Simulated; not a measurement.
# SnMnF6, a composed functional: a self-consistent calculation at fixed positions

Program: an electronic-structure code (development build), plane waves with its own PAW datasets. The cell is strained, with displaced atoms. It was generated, and needn't be a real material.

## Input

Lengths are in Å, energies in eV and positions fractional. Keys for the starting density, mixing and convergence are left out.

```yaml
crystal:
  lattice:
    - [2.764805, 4.852951, -0.071762]
    - [-2.628181, 4.774071, 0.043067]
    - [-0.145555, -3.223437, 4.686095]
  atoms:
    - { symbol: Sn, position: [0.014092, 0.998534, 0.985601] }
    - { symbol: Mn, position: [0.478116, 0.483207, 0.487649] }
    - { symbol: F, position: [0.407344, 0.82002, 0.244192] }
    - { symbol: F, position: [0.009743, 0.425207, 0.237951] }
    - { symbol: F, position: [0.800809, 0.007598, 0.239431] }
    - { symbol: F, position: [0.577098, 0.207594, 0.754505] }
    - { symbol: F, position: [0.979766, 0.6021, 0.786573] }
    - { symbol: F, position: [0.173582, 0.957146, 0.74166] }
kpoints:
  mp_grid: { grid: [3, 3, 2], shift: [0, 0, 0] }
magnetization:
  spin_polarized: false
scf:
  occupations: { method: fermi_dirac, width: 0.101 }
hamiltonian:
  pseudopotentials: { kind: paw }
  xc: { exchange: pbesol, correlation: pbesol, exx: { coeff: 0.28 } }
basis:
  ecutwfc: 420
```

## Result

The hybrid ran on the mesh above. Its free energy and density were then corrected to a 4×4×4 mesh, by adding the change that a PBEsol run showed between the two meshes.

- Free energy: -14667.6769 eV per cell, -1833.4596 eV per atom (its zero depends on the PAW datasets)
- Valence electrons: 71
- k-points at the start of the run: 10
- Spin: not polarised

Electrons near each atom are the smooth valence density's integral over a sphere (radii in Å: Sn 1.40, Mn 1.40, F 0.96). The spheres may overlap, only waves up to 11 Å⁻¹ are summed, and the values aren't ionic charges.

| Atom | Electrons |
|---|---|
| Sn 1 | 12.72 |
| Mn 2 | 13.33 |
| F 3 | 6.74 |
| F 4 | 6.69 |
| F 5 | 6.65 |
| F 6 | 6.70 |
| F 7 | 6.73 |
| F 8 | 6.77 |

Long-wave Fourier components of the smooth valence density, as its integral over the cell times exp(-iG·r), in electrons:

| h k l | d, Å | Re | Im |
|---|---|---|---|
| 0 0 1 | 4.673 | 0.65 | -0.21 |
| 1 1 -1 | 4.559 | 3.99 | -5.56 |
| 0 1 0 | 4.455 | 4.34 | 0.75 |
| 1 0 0 | 4.453 | 4.89 | -2.23 |
| 1 0 -1 | 4.013 | 18.6 | -0.65 |
| 1 1 0 | 3.958 | 18.3 | 3.85 |
| 0 1 -1 | 3.812 | 16.2 | 0.75 |
| 0 1 1 | 2.845 | 19.0 | 2.63 |
| 1 1 -2 | 2.840 | 20.7 | -0.40 |
| 2 1 -1 | 2.792 | 2.23 | -0.76 |
| 1 0 1 | 2.770 | 21.6 | 3.15 |
| 1 2 -1 | 2.722 | 3.22 | -0.21 |
| 1 -1 0 | 2.694 | 3.26 | -2.55 |
| 1 0 -2 | 2.459 | -6.60 | -2.79 |

This state isn't known to be the ground state.
